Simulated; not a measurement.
# Co2V4O8, r2SCAN: a self-consistent calculation at fixed positions

Program: an electronic-structure code (development build), plane waves with its own PAW datasets. The cell is a known structure type with other elements put in, at an estimated volume. It was generated, and needn't be a real material.

## Input

Lengths are in Å, energies in eV and positions fractional. Keys for the starting density, mixing and convergence are left out.

```yaml
crystal:
  lattice:
    - [0.0, 4.1840329, 4.1840329]
    - [4.1840329, 0.0, 4.1840329]
    - [4.1840329, 4.1840329, 0.0]
  atoms:
    - { symbol: Co, position: [0.125, 0.125, 0.125] }
    - { symbol: Co, position: [0.875, 0.875, 0.875] }
    - { symbol: V, position: [0.5, 0.5, 0.5] }
    - { symbol: V, position: [0.0, 0.5, 0.5] }
    - { symbol: V, position: [0.5, 0.5, 0.0] }
    - { symbol: V, position: [0.5, 0.0, 0.5] }
    - { symbol: O, position: [0.265, 0.265, 0.265] }
    - { symbol: O, position: [0.295, 0.735, 0.735] }
    - { symbol: O, position: [0.265, 0.265, 0.705] }
    - { symbol: O, position: [0.735, 0.295, 0.735] }
    - { symbol: O, position: [0.705, 0.265, 0.265] }
    - { symbol: O, position: [0.735, 0.735, 0.735] }
    - { symbol: O, position: [0.265, 0.705, 0.265] }
    - { symbol: O, position: [0.735, 0.735, 0.295] }
kpoints:
  mp_grid: { grid: [4, 4, 4], shift: [0.0, 0.0, 0.0] }
magnetization:
  spin_polarized: false
scf:
  occupations: { method: fermi_dirac }
  lower_state_search: "off"
hamiltonian:
  pseudopotentials: { kind: paw }
  xc: r2scan
basis:
  ecutwfc: 500
```

## Result

- Free energy: -26484.6459 eV per cell, -1891.7604 eV per atom (its zero depends on the PAW datasets)
- Energy extrapolated to zero smearing: -26484.3618 eV per cell
- Valence electrons: 134
- k-points at the start of the run: 8
- Spin: not polarised

Electrons near each atom are the smooth valence density's integral over a sphere (radii in Å: Co 1.39, V 1.40, O 0.95). The spheres may overlap, only waves up to 11 Å⁻¹ are summed, and the values aren't ionic charges.

| Atom | Electrons |
|---|---|
| Co 1 | 16.54 |
| Co 2 | 16.54 |
| V 3 | 13.09 |
| V 4 | 13.09 |
| V 5 | 13.09 |
| V 6 | 13.09 |
| O 7 | 5.79 |
| O 8 | 5.79 |
| O 9 | 5.79 |
| O 10 | 5.79 |
| O 11 | 5.79 |
| O 12 | 5.79 |
| O 13 | 5.79 |
| O 14 | 5.79 |

Long-wave Fourier components of the smooth valence density, as its integral over the cell times exp(-iG·r), in electrons:

| h k l | d, Å | Re | Im |
|---|---|---|---|
| 0 0 1 | 4.831 | -6.12 | 0.00 |
| 0 1 0 | 4.831 | -6.12 | 0.00 |
| 1 0 0 | 4.831 | -6.12 | 0.00 |
| 1 1 1 | 4.831 | 6.12 | 0.00 |
| 0 1 -1 | 2.959 | 26.2 | 0.00 |
| 1 0 -1 | 2.959 | 26.2 | 0.00 |
| 1 1 2 | 2.959 | -26.2 | 0.00 |
| 1 2 1 | 2.959 | -26.2 | 0.00 |
| 1 -1 0 | 2.959 | 26.2 | 0.00 |
| 2 1 1 | 2.959 | -26.2 | 0.00 |
| 0 1 2 | 2.523 | -29.0 | 0.00 |
| 0 2 1 | 2.523 | -29.0 | 0.00 |
| 1 0 2 | 2.523 | -29.0 | 0.00 |
| 1 1 -1 | 2.523 | 29.0 | 0.00 |

This state isn't known to be the ground state.
